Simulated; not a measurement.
# As, r2SCAN: a self-consistent calculation at fixed positions

Program: an electronic-structure code (development build), plane waves with its own PAW datasets. The system is an isolated atom, molecule or cluster in a periodic box.

## Input

Lengths are in Å, energies in eV and positions fractional. Keys for the starting density, mixing and convergence are left out.

```yaml
crystal:
  lattice:
    - [9.444908, 0.0, 0.0]
    - [0.0, 9.444908, 0.0]
    - [0.0, 0.0, 9.444908]
  atoms:
    - { symbol: As, position: [0.5, 0.5, 0.5], spin: 3.0 }
kpoints:
  mp_grid: { grid: [1, 1, 1], shift: [0.0, 0.0, 0.0] }
magnetization:
  spin_polarized: true
scf:
  occupations: { method: fermi_dirac }
hamiltonian:
  pseudopotentials: { kind: paw }
  xc: r2scan
basis:
  ecutwfc: 500
```

## Result

- Free energy: -4861.7092 eV per cell, -4861.7092 eV per atom (its zero depends on the PAW datasets)
- Energy extrapolated to zero smearing: -4861.7092 eV per cell
- Valence electrons: 15
- k-points at the start of the run: 1
- Spin: collinear
- Total spin moment of the cell: about 3.0 μB

Electrons near each atom are the smooth valence density's integral over a sphere (radii in Å: As 1.40). The spheres may overlap, only waves up to 11 Å⁻¹ are summed, and the values aren't ionic charges. The spin moments are the program's own, from other spheres that don't overlap.

| Atom | Electrons | Spin moment, μB |
|---|---|---|
| As 1 | 13.48 | 3.00 |

Long-wave Fourier components of the smooth valence density, as its integral over the cell times exp(-iG·r), in electrons:

| h k l | d, Å | Re | Im |
|---|---|---|---|
| 0 0 1 | 9.445 | -14.2 | 0.00 |
| 0 1 0 | 9.445 | -14.2 | 0.00 |
| 1 0 0 | 9.445 | -14.2 | 0.00 |
| 0 1 1 | 6.679 | 13.6 | 0.00 |
| 0 1 -1 | 6.679 | 13.6 | 0.00 |
| 1 0 1 | 6.679 | 13.6 | 0.00 |
| 1 0 -1 | 6.679 | 13.6 | 0.00 |
| 1 1 0 | 6.679 | 13.6 | 0.00 |
| 1 -1 0 | 6.679 | 13.6 | 0.00 |
| 1 1 1 | 5.453 | -13.0 | 0.00 |
| 1 1 -1 | 5.453 | -13.0 | 0.00 |
| 1 -1 1 | 5.453 | -13.0 | 0.00 |
| 1 -1 -1 | 5.453 | -13.0 | 0.00 |
| 0 0 2 | 4.723 | 12.4 | 0.00 |

This state isn't known to be the ground state.
